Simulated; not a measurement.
# Pt4Gd2, r2SCAN: a self-consistent calculation at fixed positions

Program: an electronic-structure code (development build), plane waves with its own PAW datasets. The cell is a known structure type with other elements put in, at an estimated volume. It was generated, and needn't be a real material.

## Input

Lengths are in Å, energies in eV and positions fractional. Keys for the starting density, mixing and convergence are left out.

```yaml
crystal:
  lattice:
    - [0.0, 3.86042261, 3.86042261]
    - [3.86042261, 0.0, 3.86042261]
    - [3.86042261, 3.86042261, 0.0]
  atoms:
    - { symbol: Pt, position: [0.625, 0.625, 0.625] }
    - { symbol: Pt, position: [0.125, 0.625, 0.625] }
    - { symbol: Pt, position: [0.625, 0.625, 0.125] }
    - { symbol: Pt, position: [0.625, 0.125, 0.625] }
    - { symbol: Gd, position: [0.0, 0.0, 0.0], spin: 7.0 }
    - { symbol: Gd, position: [0.25, 0.25, 0.25], spin: 7.0 }
kpoints:
  mp_grid: { grid: [4, 4, 4], shift: [0.0, 0.0, 0.0] }
magnetization:
  spin_polarized: true
scf:
  occupations: { method: fermi_dirac }
hamiltonian:
  pseudopotentials: { kind: paw }
  xc: r2scan
basis:
  ecutwfc: 500
```

## Result

- Free energy: -68846.5862 eV per cell, -11474.4310 eV per atom (its zero depends on the PAW datasets)
- Energy extrapolated to zero smearing: -68846.5401 eV per cell
- Valence electrons: 108
- k-points at the start of the run: 8
- Spin: collinear
- Total spin moment of the cell: about 14.6 μB

Electrons near each atom are the smooth valence density's integral over a sphere (radii in Å: Pt 1.40, Gd 1.40). The spheres may overlap, only waves up to 11 Å⁻¹ are summed, and the values aren't ionic charges. The spin moments are the program's own, from other spheres that don't overlap.

| Atom | Electrons | Spin moment, μB |
|---|---|---|
| Pt 1 | 17.11 | -0.05 |
| Pt 2 | 17.11 | -0.05 |
| Pt 3 | 17.11 | -0.05 |
| Pt 4 | 17.11 | -0.05 |
| Gd 5 | 15.69 | 7.16 |
| Gd 6 | 15.69 | 7.16 |

Long-wave Fourier components of the smooth valence density, as its integral over the cell times exp(-iG·r), in electrons:

| h k l | d, Å | Re | Im |
|---|---|---|---|
| 0 0 1 | 4.458 | -6.60 | 6.60 |
| 0 1 0 | 4.458 | -6.60 | 6.60 |
| 1 0 0 | 4.458 | -6.60 | 6.60 |
| 1 1 1 | 4.458 | -6.60 | -6.60 |
| 0 1 -1 | 2.730 | 18.9 | 0.00 |
| 1 0 -1 | 2.730 | 18.9 | 0.00 |
| 1 1 2 | 2.730 | 18.9 | 0.00 |
| 1 2 1 | 2.730 | 18.9 | 0.00 |
| 1 -1 0 | 2.730 | 18.9 | 0.00 |
| 2 1 1 | 2.730 | 18.9 | 0.00 |
| 0 1 2 | 2.328 | 19.5 | 19.5 |
| 0 2 1 | 2.328 | 19.5 | 19.5 |
| 1 0 2 | 2.328 | 19.5 | 19.5 |
| 1 1 -1 | 2.328 | 19.5 | -19.5 |

This state isn't known to be the ground state.
